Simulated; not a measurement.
# Tm3SiAg3Ga2, PBE: a self-consistent calculation at fixed positions

Program: an electronic-structure code (development build), plane waves with its own PAW datasets. The cell is a known structure type with other elements put in, then strained and with its atoms displaced. It was generated, and needn't be a real material.

## Input

Lengths are in Å, energies in eV and positions fractional. Keys for the starting density, mixing and convergence are left out.

```yaml
crystal:
  lattice:
    - [3.590986, 6.197936, -0.00323]
    - [-3.493958, 6.141917, -0.016681]
    - [0.008196, -0.007004, 4.318586]
  atoms:
    - { symbol: Tm, position: [0.535752, 0.455487, 0.472846] }
    - { symbol: Tm, position: [0.386483, 0.017669, 0.539312] }
    - { symbol: Tm, position: [0.006252, 0.549792, 0.485035] }
    - { symbol: Si, position: [0.026129, 0.997235, 0.514284] }
    - { symbol: Ag, position: [0.208109, 0.745585, 0.001014] }
    - { symbol: Ag, position: [0.752318, 0.002271, 0.014079] }
    - { symbol: Ag, position: [0.021076, 0.230635, 0.927775] }
    - { symbol: Ga, position: [0.304927, 0.341895, 0.031235] }
    - { symbol: Ga, position: [0.6459, 0.695074, 0.976286] }
kpoints:
  mp_grid: { grid: [3, 3, 4], shift: [0.5, 0.0, 0.5] }
magnetization:
  spin_polarized: false
scf:
  occupations: { method: fermi_dirac }
  lower_state_search: "off"
hamiltonian:
  pseudopotentials: { kind: paw }
  xc: pbe
basis:
  ecutwfc: 420
```

## Result

- Free energy: -69710.1461 eV per cell, -7745.5718 eV per atom (its zero depends on the PAW datasets)
- Energy extrapolated to zero smearing: -69709.5629 eV per cell
- Valence electrons: 156
- k-points at the start of the run: 18
- Spin: not polarised

Electrons near each atom are the smooth valence density's integral over a sphere (radii in Å: Tm 1.40, Si 1.40, Ag 1.40, Ga 1.40). The spheres may overlap, only waves up to 11 Å⁻¹ are summed, and the values aren't ionic charges.

| Atom | Electrons |
|---|---|
| Tm 1 | 20.87 |
| Tm 2 | 21.00 |
| Tm 3 | 20.91 |
| Si 4 | 3.32 |
| Ag 5 | 18.21 |
| Ag 6 | 18.04 |
| Ag 7 | 18.25 |
| Ga 8 | 12.28 |
| Ga 9 | 12.06 |

Long-wave Fourier components of the smooth valence density, as its integral over the cell times exp(-iG·r), in electrons:

| h k l | d, Å | Re | Im |
|---|---|---|---|
| 1 0 0 | 6.186 | -1.60 | -13.6 |
| 1 1 0 | 6.169 | -9.59 | 0.54 |
| 0 1 0 | 6.102 | -7.59 | -0.49 |
| 0 0 1 | 4.319 | 8.47 | 4.65 |
| 2 1 0 | 3.582 | -16.4 | 4.11 |
| 1 0 1 | 3.544 | 19.9 | 9.52 |
| 1 1 -1 | 3.543 | 0.47 | 12.4 |
| 1 -1 0 | 3.542 | -2.56 | 3.88 |
| 1 0 -1 | 3.538 | 15.2 | 1.48 |
| 0 1 -1 | 3.533 | 17.5 | -5.14 |
| 1 2 0 | 3.533 | -14.4 | -0.25 |
| 1 1 1 | 3.532 | 27.2 | 3.25 |
| 0 1 1 | 3.517 | 24.1 | 12.3 |
| 2 0 0 | 3.093 | 12.6 | -5.30 |

This state isn't known to be the ground state.
